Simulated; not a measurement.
# Sn4Ca8, a composed functional: a self-consistent calculation at fixed positions

Program: an electronic-structure code (development build), plane waves with its own PAW datasets. The cell is a slab in vacuum. It was generated, and needn't be a real material.

## Input

Lengths are in Å, energies in eV and positions fractional. Keys for the starting density, mixing and convergence are left out.

```yaml
crystal:
  lattice:
    - [5.095479, 0.0, 0.0]
    - [-0.010343, 8.950397, 0.0]
    - [0.0, 0.0, 16.289994]
  atoms:
    - { symbol: Sn, position: [0.218057, 0.390172, 0.296733] }
    - { symbol: Sn, position: [0.690333, 0.872534, 0.27898] }
    - { symbol: Sn, position: [0.312546, 0.098738, 0.031718] }
    - { symbol: Sn, position: [0.750034, 0.630073, 0.035874] }
    - { symbol: Ca, position: [0.214349, 0.07455, 0.22928] }
    - { symbol: Ca, position: [0.748783, 0.587141, 0.338429] }
    - { symbol: Ca, position: [0.249148, 0.40131, 0.486907] }
    - { symbol: Ca, position: [0.804199, 0.918255, 0.084461] }
    - { symbol: Ca, position: [0.249023, 0.676695, 0.179755] }
    - { symbol: Ca, position: [0.729379, 0.16131, 0.403871] }
    - { symbol: Ca, position: [0.232754, 0.805146, 0.428379] }
    - { symbol: Ca, position: [0.818581, 0.284182, 0.142523] }
kpoints:
  mp_grid: { grid: [4, 2, 1], shift: [0.0, 0.5, 0.0] }
magnetization:
  spin_polarized: false
scf:
  occupations: { method: methfessel_paxton, width: 0.2083 }
  lower_state_search: "off"
hamiltonian:
  pseudopotentials: { kind: paw }
  xc: { exchange: { slater: 0.41, b88: 0.59 }, correlation: lyp }
basis:
  ecutwfc: 420
```

## Result

- Free energy: -38149.3528 eV per cell, -3179.1127 eV per atom (its zero depends on the PAW datasets)
- Energy extrapolated to zero smearing: -38149.3527 eV per cell
- Valence electrons: 136
- k-points at the start of the run: 4
- Spin: not polarised

Electrons near each atom are the smooth valence density's integral over a sphere (radii in Å: Sn 1.40, Ca 1.40). The spheres may overlap, only waves up to 11 Å⁻¹ are summed, and the values aren't ionic charges.

| Atom | Electrons |
|---|---|
| Sn 1 | 12.38 |
| Sn 2 | 12.41 |
| Sn 3 | 12.19 |
| Sn 4 | 12.18 |
| Ca 5 | 8.51 |
| Ca 6 | 8.53 |
| Ca 7 | 8.36 |
| Ca 8 | 8.58 |
| Ca 9 | 8.39 |
| Ca 10 | 8.34 |
| Ca 11 | 8.33 |
| Ca 12 | 8.37 |

Long-wave Fourier components of the smooth valence density, as its integral over the cell times exp(-iG·r), in electrons:

| h k l | d, Å | Re | Im |
|---|---|---|---|
| 0 0 1 | 16.290 | 8.84 | -82.1 |
| 0 1 0 | 8.950 | 3.56 | 2.91 |
| 0 0 2 | 8.145 | 2.12 | 0.51 |
| 0 1 1 | 7.844 | 15.8 | 2.08 |
| 0 1 -1 | 7.844 | 9.11 | 8.11 |
| 0 1 2 | 6.024 | 0.56 | -9.29 |
| 0 1 -2 | 6.024 | 0.21 | 5.44 |
| 0 0 3 | 5.430 | 16.2 | -16.8 |
| 1 0 0 | 5.096 | 1.09 | -0.56 |
| 1 0 1 | 4.863 | 2.08 | 9.74 |
| 1 0 -1 | 4.863 | -1.35 | 14.7 |
| 0 1 3 | 4.643 | 1.87 | 2.26 |
| 0 1 -3 | 4.643 | -0.19 | 9.74 |
| 0 2 0 | 4.475 | -1.45 | -3.48 |

This state isn't known to be the ground state.
